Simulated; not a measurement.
# K7Zn8Sb8, PBE: a self-consistent calculation at fixed positions

Program: an electronic-structure code (development build), plane waves with its own PAW datasets. The cell is a crystal's, with a point defect. It was generated, and needn't be a real material.

## Input

Lengths are in Å, energies in eV and positions fractional. Keys for the starting density, mixing and convergence are left out.

```yaml
crystal:
  lattice:
    - [6.788189, 3.919809, 0.004987]
    - [-4.515542, 7.82244, -0.005984]
    - [4.532208, 0.001631, 10.465023]
  atoms:
    - { symbol: K, position: [0.99424, 0.991838, 0.01368] }
    - { symbol: K, position: [0.021926, 0.528292, 0.01297] }
    - { symbol: K, position: [0.457133, 0.251497, 0.012381] }
    - { symbol: K, position: [0.493656, 0.727007, 0.988151] }
    - { symbol: K, position: [0.28022, 0.37431, 0.503978] }
    - { symbol: K, position: [0.734854, 0.106021, 0.49549] }
    - { symbol: K, position: [0.759995, 0.605786, 0.500024] }
    - { symbol: Zn, position: [0.306127, 0.161675, 0.743155] }
    - { symbol: Zn, position: [0.322336, 0.718733, 0.761007] }
    - { symbol: Zn, position: [0.775497, 0.425389, 0.730694] }
    - { symbol: Zn, position: [0.796605, 0.943813, 0.745743] }
    - { symbol: Zn, position: [0.183307, 0.08864, 0.274525] }
    - { symbol: Zn, position: [0.204748, 0.564694, 0.249636] }
    - { symbol: Zn, position: [0.722862, 0.313286, 0.227884] }
    - { symbol: Zn, position: [0.698642, 0.801403, 0.24855] }
    - { symbol: Sb, position: [0.052812, 0.293982, 0.236528] }
    - { symbol: Sb, position: [0.047346, 0.823298, 0.254188] }
    - { symbol: Sb, position: [0.538096, 0.057577, 0.244734] }
    - { symbol: Sb, position: [0.524497, 0.567633, 0.282527] }
    - { symbol: Sb, position: [0.472767, 0.429896, 0.717304] }
    - { symbol: Sb, position: [0.455568, 0.966453, 0.775432] }
    - { symbol: Sb, position: [0.964518, 0.176573, 0.722937] }
    - { symbol: Sb, position: [0.937814, 0.664592, 0.752931] }
kpoints:
  mp_grid: { grid: [3, 2, 2], shift: [0.0, 0.0, 0.5] }
magnetization:
  spin_polarized: false
scf:
  occupations: { method: fermi_dirac }
  lower_state_search: "off"
hamiltonian:
  pseudopotentials: { kind: paw }
  xc: pbe
basis:
  ecutwfc: 420
```

## Result

- Free energy: -89197.8949 eV per cell, -3878.1693 eV per atom (its zero depends on the PAW datasets)
- Energy extrapolated to zero smearing: -89197.8271 eV per cell
- Valence electrons: 279
- k-points at the start of the run: 6
- Spin: not polarised

Electrons near each atom are the smooth valence density's integral over a sphere (radii in Å: K 1.40, Zn 1.40, Sb 1.40). The spheres may overlap, only waves up to 11 Å⁻¹ are summed, and the values aren't ionic charges.

| Atom | Electrons |
|---|---|
| K 1 | 7.84 |
| K 2 | 7.83 |
| K 3 | 7.86 |
| K 4 | 7.84 |
| K 5 | 7.86 |
| K 6 | 7.84 |
| K 7 | 7.85 |
| Zn 8 | 11.35 |
| Zn 9 | 11.13 |
| Zn 10 | 11.39 |
| Zn 11 | 11.23 |
| Zn 12 | 11.41 |
| Zn 13 | 11.16 |
| Zn 14 | 11.18 |
| Zn 15 | 11.20 |
| Sb 16 | 13.32 |
| Sb 17 | 13.18 |
| Sb 18 | 13.14 |
| Sb 19 | 13.22 |
| Sb 20 | 13.23 |
| Sb 21 | 13.40 |
| Sb 22 | 13.17 |
| Sb 23 | 13.14 |

Long-wave Fourier components of the smooth valence density, as the integral over the cell of the density times exp(-iG·r), in electrons:

| h k l | d, Å | Re | Im |
|---|---|---|---|
| 0 0 1 | 10.461 | 2.40 | -1.67 |
| 0 1 0 | 8.826 | -1.29 | -8.60 |
| 0 1 -1 | 7.586 | 8.31 | 7.21 |
| 1 0 1 | 7.343 | -3.43 | -17.9 |
| 1 0 0 | 7.337 | -4.43 | 5.66 |
| 0 1 1 | 6.135 | 9.10 | 11.8 |
| 1 -1 1 | 5.863 | -2.77 | -7.45 |
| 1 1 0 | 5.862 | -4.55 | 0.94 |
| 1 1 1 | 5.450 | 1.73 | -3.47 |
| 1 -1 0 | 5.446 | 10.7 | 1.39 |
| 0 0 2 | 5.231 | -128 | -6.93 |
| 1 0 2 | 5.214 | 7.69 | -5.89 |
| 1 0 -1 | 5.207 | 6.96 | -3.16 |
| 0 1 -2 | 4.988 | 5.80 | -7.53 |

This state isn't known to be the ground state.
